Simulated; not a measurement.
# Te2IGa, r2SCAN: a self-consistent calculation at fixed positions

Program: an electronic-structure code (development build), plane waves with its own PAW datasets. The cell is a known structure type with other elements put in, at an estimated volume. It was generated, and needn't be a real material.

## Input

Lengths are in Å, energies in eV and positions fractional. Keys for the starting density, mixing and convergence are left out.

```yaml
crystal:
  lattice:
    - [4.523993, 0.0, 0.0]
    - [-2.261996, 3.917897, 0.0]
    - [-2.261996, 1.305966, 7.387771]
  atoms:
    - { symbol: Te, position: [0.24998, 0.75002, 0.74994] }
    - { symbol: Te, position: [0.75002, 0.24998, 0.25006] }
    - { symbol: I, position: [0.5, 0.5, 0.5] }
    - { symbol: Ga, position: [0.0, 0.0, 0.0] }
kpoints:
  mp_grid: { grid: [5, 5, 3], shift: [0.0, 0.0, 0.0] }
magnetization:
  spin_polarized: false
scf:
  occupations: { method: tetrahedron }
  lower_state_search: "off"
hamiltonian:
  pseudopotentials: { kind: paw }
  xc: r2scan
basis:
  ecutwfc: 500
```

## Result

- Free energy: -25306.7346 eV per cell, -6326.6836 eV per atom (its zero depends on the PAW datasets)
- Valence electrons: 62
- k-points at the start of the run: 24
- Spin: not polarised

Electrons near each atom are the smooth valence density's integral over a sphere (radii in Å: Te 1.40, I 1.40, Ga 1.40). The spheres may overlap, only waves up to 11 Å⁻¹ are summed, and the values aren't ionic charges.

| Atom | Electrons |
|---|---|
| Te 1 | 13.95 |
| Te 2 | 13.95 |
| I 3 | 14.97 |
| Ga 4 | 11.53 |

Long-wave Fourier components of the smooth valence density, as its integral over the cell times exp(-iG·r), in electrons:

| h k l | d, Å | Re | Im |
|---|---|---|---|
| 0 0 1 | 7.388 | -3.28 | 0.00 |
| 0 1 0 | 3.858 | -1.93 | 0.00 |
| 1 0 0 | 3.858 | -1.93 | 0.00 |
| 1 -1 -1 | 3.858 | -1.92 | 0.00 |
| 0 0 2 | 3.694 | -0.25 | 0.00 |
| 0 1 1 | 3.694 | -0.20 | 0.00 |
| 1 0 -1 | 3.694 | -0.20 | 0.00 |
| 1 -1 0 | 3.694 | -0.20 | 0.00 |
| 0 1 -1 | 3.199 | 39.6 | 0.00 |
| 1 0 1 | 3.199 | 39.6 | 0.00 |
| 1 -1 -2 | 3.199 | 39.6 | 0.00 |
| 1 0 -2 | 2.936 | -0.98 | 0.00 |
| 0 1 2 | 2.936 | -0.98 | 0.00 |
| 1 -1 1 | 2.936 | -0.98 | 0.00 |

This state isn't known to be the ground state.
